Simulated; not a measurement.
# Br6TeK2, revPBE with spin-orbit coupling: a self-consistent calculation at fixed positions

Program: an electronic-structure code (development build), plane waves with its own PAW datasets. The cell is strained, with displaced atoms. It was generated, and needn't be a real material.

## Input

Lengths are in Å, energies in eV and positions fractional. Keys for the starting density, mixing and convergence are left out.

```yaml
crystal:
  lattice:
    - [-0.016463, 5.53244, 5.507528]
    - [5.34539, 0.074103, 5.416962]
    - [5.254591, 5.351074, 0.164902]
  atoms:
    - { symbol: Br, position: [0.718052, 0.286064, 0.254537] }
    - { symbol: Br, position: [0.249322, 0.718685, 0.230331] }
    - { symbol: Br, position: [0.279616, 0.699093, 0.761064] }
    - { symbol: Br, position: [0.754598, 0.234922, 0.74502] }
    - { symbol: Br, position: [0.249268, 0.265432, 0.741229] }
    - { symbol: Br, position: [0.713516, 0.750597, 0.289743] }
    - { symbol: Te, position: [0.015964, 0.985422, 0.992432] }
    - { symbol: K, position: [0.243923, 0.262876, 0.211723] }
    - { symbol: K, position: [0.761255, 0.732661, 0.730771] }
kpoints:
  mp_grid: { grid: [3, 3, 3], shift: [0.0, 0.0, 0.5] }
magnetization:
  noncollinear: true
  spin_orbit: true
scf:
  occupations: { method: fermi_dirac }
hamiltonian:
  pseudopotentials: { kind: paw_fr }
  xc: revpbe
total_charge: -2
basis:
  ecutwfc: 420
```

## Result

- Free energy: -26797.3878 eV per cell, -2977.4875 eV per atom (its zero depends on the PAW datasets)
- Energy extrapolated to zero smearing: -26797.3434 eV per cell
- Valence electrons: 78
- k-points at the start of the run: 14
- Spin: spinor wavefunctions, with every site's spin moment under 0.01 μB

Electrons near each atom are the smooth valence density's integral over a sphere (radii in Å: Br 1.40, Te 1.40, K 1.40). The spheres may overlap, only waves up to 11 Å⁻¹ are summed, and the values aren't ionic charges.

| Atom | Electrons |
|---|---|
| Br 1 | 6.14 |
| Br 2 | 6.20 |
| Br 3 | 6.17 |
| Br 4 | 6.15 |
| Br 5 | 6.16 |
| Br 6 | 6.14 |
| Te 7 | 14.15 |
| K 8 | 7.80 |
| K 9 | 7.80 |

Long-wave Fourier components of the smooth valence density, as its integral over the cell times exp(-iG·r), in electrons:

| h k l | d, Å | Re | Im |
|---|---|---|---|
| 1 0 0 | 6.301 | 11.2 | -1.44 |
| 1 1 1 | 6.276 | 14.0 | 0.81 |
| 0 1 0 | 6.165 | 7.95 | 0.96 |
| 0 0 1 | 6.026 | 13.5 | 0.97 |
| 1 0 1 | 5.399 | 10.3 | -3.95 |
| 1 1 0 | 5.375 | 9.93 | 1.25 |
| 0 1 1 | 5.307 | 9.78 | -0.15 |
| 2 1 1 | 3.903 | 15.1 | -0.99 |
| 1 -1 0 | 3.824 | 15.4 | 0.51 |
| 1 2 1 | 3.804 | 14.3 | 6.83 |
| 1 0 -1 | 3.749 | 14.8 | -6.82 |
| 1 1 2 | 3.747 | 14.2 | 2.18 |
| 0 1 -1 | 3.722 | 14.2 | -1.67 |
| 2 0 1 | 3.307 | 4.48 | -1.82 |

This state isn't known to be the ground state.
